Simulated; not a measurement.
# O6CaBa2W, PBE with spin-orbit coupling: a self-consistent calculation at fixed positions

Program: an electronic-structure code (development build), plane waves with its own PAW datasets. The cell is strained, with displaced atoms. It was generated, and needn't be a real material.

## Input

Lengths are in Å, energies in eV and positions fractional. Keys for the starting density, mixing and convergence are left out.

```yaml
crystal:
  lattice:
    - [-0.01302, 5.935475, -0.000835]
    - [5.924338, -0.01302, -0.000218]
    - [2.955813, 2.961819, -4.195212]
  atoms:
    - { symbol: O, position: [0.288706, 0.218081, 0.00924] }
    - { symbol: O, position: [0.167922, 0.692669, 0.045457] }
    - { symbol: O, position: [0.714939, 0.785663, 0.008051] }
    - { symbol: O, position: [0.816965, 0.304155, 0.969247] }
    - { symbol: Ca, position: [0.507681, 0.5108, 0.022794] }
    - { symbol: Ba, position: [0.72467, 0.226862, 0.520451] }
    - { symbol: Ba, position: [0.246169, 0.74504, 0.503438] }
    - { symbol: W, position: [0.983144, 0.020174, 0.998178] }
    - { symbol: O, position: [0.200805, 0.206264, 0.567722] }
    - { symbol: O, position: [0.771985, 0.782341, 0.441048] }
kpoints:
  mp_grid: { grid: [4, 4, 4], shift: [0.5, 0.5, 0.5] }
magnetization:
  noncollinear: true
  spin_orbit: true
scf:
  occupations: { method: fermi_dirac, width: 0.0192 }
hamiltonian:
  pseudopotentials: { kind: paw_fr }
  xc: pbe
basis:
  ecutwfc: 420
```

## Result

- Free energy: -27550.8047 eV per cell, -2755.0805 eV per atom (its zero depends on the PAW datasets)
- Energy extrapolated to zero smearing: -27550.8047 eV per cell
- Valence electrons: 80
- k-points at the start of the run: 32
- Spin: spinor wavefunctions, with every site's spin moment under 0.01 μB

Electrons near each atom are the smooth valence density's integral over a sphere (radii in Å: O 0.95, Ca 1.40, Ba 1.40, W 1.40). The spheres may overlap, only waves up to 11 Å⁻¹ are summed, and the values aren't ionic charges.

| Atom | Electrons |
|---|---|
| O 1 | 5.62 |
| O 2 | 5.62 |
| O 3 | 5.73 |
| O 4 | 5.73 |
| Ca 5 | 9.07 |
| Ba 6 | 7.40 |
| Ba 7 | 7.40 |
| W 8 | 13.16 |
| O 9 | 5.79 |
| O 10 | 5.74 |

Long-wave Fourier components of the smooth valence density, as the integral over the cell of the density times exp(-iG·r), in electrons:

| h k l | d, Å | Re | Im |
|---|---|---|---|
| 1 0 1 | 4.846 | 4.70 | 2.78 |
| 1 0 0 | 4.845 | 6.61 | 1.74 |
| 0 1 1 | 4.840 | 5.49 | 0.35 |
| 0 1 0 | 4.839 | 4.41 | -0.60 |
| 1 -1 0 | 4.202 | 14.9 | 2.42 |
| 0 0 1 | 4.195 | 16.8 | -0.90 |
| 1 1 1 | 4.184 | 14.2 | -1.11 |
| 1 -1 1 | 2.969 | 10.1 | -0.03 |
| 1 -1 -1 | 2.969 | 10.5 | 2.07 |
| 2 0 1 | 2.968 | 13.0 | 2.52 |
| 1 1 2 | 2.963 | 9.99 | -1.66 |
| 0 2 1 | 2.962 | 11.6 | -1.32 |
| 1 1 0 | 2.962 | 8.31 | 0.00 |
| 2 -1 1 | 2.534 | -5.73 | 3.28 |

This state isn't known to be the ground state.
